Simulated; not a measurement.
# O10Ti2V2, r2SCAN: a self-consistent calculation at fixed positions

Program: an electronic-structure code (development build), plane waves with its own PAW datasets. The cell is a known structure type with other elements put in, at an estimated volume. It was generated, and needn't be a real material.

## Input

Lengths are in Å, energies in eV and positions fractional. Keys for the starting density, mixing and convergence are left out.

```yaml
crystal:
  lattice:
    - [6.55543074, 0.0, 0.0]
    - [0.0, 6.55543074, 0.0]
    - [0.0, 0.0, 4.23080176]
  atoms:
    - { symbol: O, position: [0.25, 0.25, 0.2327] }
    - { symbol: O, position: [0.75, 0.75, 0.7673] }
    - { symbol: O, position: [0.7034, 0.4623, 0.2597] }
    - { symbol: O, position: [0.0377, 0.7034, 0.2597] }
    - { symbol: O, position: [0.7966, 0.0377, 0.2597] }
    - { symbol: O, position: [0.4623, 0.7966, 0.2597] }
    - { symbol: O, position: [0.2966, 0.5377, 0.7403] }
    - { symbol: O, position: [0.9623, 0.2966, 0.7403] }
    - { symbol: O, position: [0.2034, 0.9623, 0.7403] }
    - { symbol: O, position: [0.5377, 0.2034, 0.7403] }
    - { symbol: Ti, position: [0.25, 0.75, 0.5] }
    - { symbol: Ti, position: [0.75, 0.25, 0.5] }
    - { symbol: V, position: [0.25, 0.25, 0.8395] }
    - { symbol: V, position: [0.75, 0.75, 0.1605] }
kpoints:
  mp_grid: { grid: [3, 3, 4], shift: [0.0, 0.0, 0.0] }
magnetization:
  spin_polarized: false
scf:
  occupations: { method: gaussian, width: 0.0692 }
  lower_state_search: "off"
hamiltonian:
  pseudopotentials: { kind: paw }
  xc: r2scan
basis:
  ecutwfc: 500
```

## Result

- Free energy: -16534.2414 eV per cell, -1181.0172 eV per atom (its zero depends on the PAW datasets)
- Energy extrapolated to zero smearing: -16534.2258 eV per cell
- Valence electrons: 110
- k-points at the start of the run: 9
- Spin: not polarised

Electrons near each atom are the smooth valence density's integral over a sphere (radii in Å: O 0.95, Ti 1.40, V 1.40). The spheres may overlap, only waves up to 11 Å⁻¹ are summed, and the values aren't ionic charges.

| Atom | Electrons |
|---|---|
| O 1 | 5.62 |
| O 2 | 5.62 |
| O 3 | 5.69 |
| O 4 | 5.69 |
| O 5 | 5.69 |
| O 6 | 5.69 |
| O 7 | 5.69 |
| O 8 | 5.69 |
| O 9 | 5.69 |
| O 10 | 5.69 |
| Ti 11 | 13.14 |
| Ti 12 | 13.14 |
| V 13 | 13.35 |
| V 14 | 13.35 |

Long-wave Fourier components of the smooth valence density, as its integral over the cell times exp(-iG·r), in electrons:

| h k l | d, Å | Re | Im |
|---|---|---|---|
| 1 1 0 | 4.635 | -2.87 | 0.00 |
| 1 -1 0 | 4.635 | 2.87 | 0.00 |
| 0 0 1 | 4.231 | -8.54 | 0.00 |
| 0 1 1 | 3.555 | 19.6 | 0.00 |
| 0 1 -1 | 3.555 | -19.6 | 0.00 |
| 1 0 1 | 3.555 | 19.6 | 0.00 |
| 1 0 -1 | 3.555 | -19.6 | 0.00 |
| 0 2 0 | 3.278 | -40.5 | 0.00 |
| 2 0 0 | 3.278 | -40.5 | 0.00 |
| 1 1 1 | 3.125 | -25.2 | 0.00 |
| 1 1 -1 | 3.125 | -25.2 | 0.00 |
| 1 -1 1 | 3.125 | 25.2 | 0.00 |
| 1 -1 -1 | 3.125 | 25.2 | 0.00 |
| 0 2 1 | 2.591 | 3.96 | 0.00 |

This state isn't known to be the ground state.
